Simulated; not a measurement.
# Ga4Au4, a composed functional: a self-consistent calculation at fixed positions

Program: an electronic-structure code (development build), plane waves with its own PAW datasets. The cell is a known structure type with other elements put in, at an estimated volume. It was generated, and needn't be a real material.

## Input

Lengths are in Å, energies in eV and positions fractional. Keys for the starting density, mixing and convergence are left out.

```yaml
crystal:
  lattice:
    - [6.65981, 0.0, 0.0]
    - [0.0, 3.463834, 0.0]
    - [-0.360557, 0.0, 6.572501]
  atoms:
    - { symbol: Ga, position: [0.318, 0.25, 0.9211] }
    - { symbol: Ga, position: [0.682, 0.75, 0.0789] }
    - { symbol: Au, position: [0.4737, 0.25, 0.3092] }
    - { symbol: Au, position: [0.5263, 0.75, 0.6908] }
    - { symbol: Au, position: [0.0076, 0.25, 0.1871] }
    - { symbol: Au, position: [0.9924, 0.75, 0.8129] }
    - { symbol: Ga, position: [0.8215, 0.25, 0.5492] }
    - { symbol: Ga, position: [0.1785, 0.75, 0.4508] }
kpoints:
  mp_grid: { grid: [2, 3, 2], shift: [0, 0, 0] }
magnetization:
  spin_polarized: false
scf:
  occupations: { method: fermi_dirac }
hamiltonian:
  pseudopotentials: { kind: paw }
  xc:
    exchange: hjs_pbesol
    correlation: pbesol
    exx: { coeff: 0.272, omega: 0.28 }
basis:
  ecutwfc: 420
```

## Result

The hybrid ran on the mesh above. Its free energy and density were then corrected to a 3×5×3 mesh, by adding the change that a PBEsol run showed between the two meshes.

- Free energy: -67225.2529 eV per cell, -8403.1566 eV per atom (its zero depends on the PAW datasets)
- Valence electrons: 128
- k-points at the start of the run: 8
- Spin: not polarised

Electrons near each atom are the smooth valence density's integral over a sphere (radii in Å: Ga 1.40, Au 1.40). The spheres may overlap, only waves up to 11 Å⁻¹ are summed, and the values aren't ionic charges.

| Atom | Electrons |
|---|---|
| Ga 1 | 11.84 |
| Ga 2 | 11.84 |
| Au 3 | 17.87 |
| Au 4 | 17.87 |
| Au 5 | 17.89 |
| Au 6 | 17.89 |
| Ga 7 | 11.89 |
| Ga 8 | 11.89 |

Long-wave Fourier components of the smooth valence density, as the integral over the cell of the density times exp(-iG·r), in electrons:

| h k l | d, Å | Re | Im |
|---|---|---|---|
| 1 0 0 | 6.650 | 0.89 | 0.00 |
| 0 0 1 | 6.572 | -0.98 | 0.00 |
| 1 0 -1 | 4.808 | 8.66 | 0.00 |
| 1 0 1 | 4.552 | 3.20 | 0.00 |
| 2 0 0 | 3.325 | 25.1 | 0.00 |
| 0 0 2 | 3.286 | -10.7 | 0.00 |
| 1 1 0 | 3.072 | -5.20 | 0.00 |
| 1 -1 0 | 3.072 | 5.20 | 0.00 |
| 0 1 1 | 3.064 | -30.0 | 0.00 |
| 0 1 -1 | 3.064 | 30.0 | 0.00 |
| 2 0 -1 | 3.035 | 6.99 | 0.00 |
| 1 0 -2 | 3.012 | -22.2 | 0.00 |
| 2 0 1 | 2.904 | -4.58 | 0.00 |
| 1 0 2 | 2.884 | 27.1 | 0.00 |

This state isn't known to be the ground state.
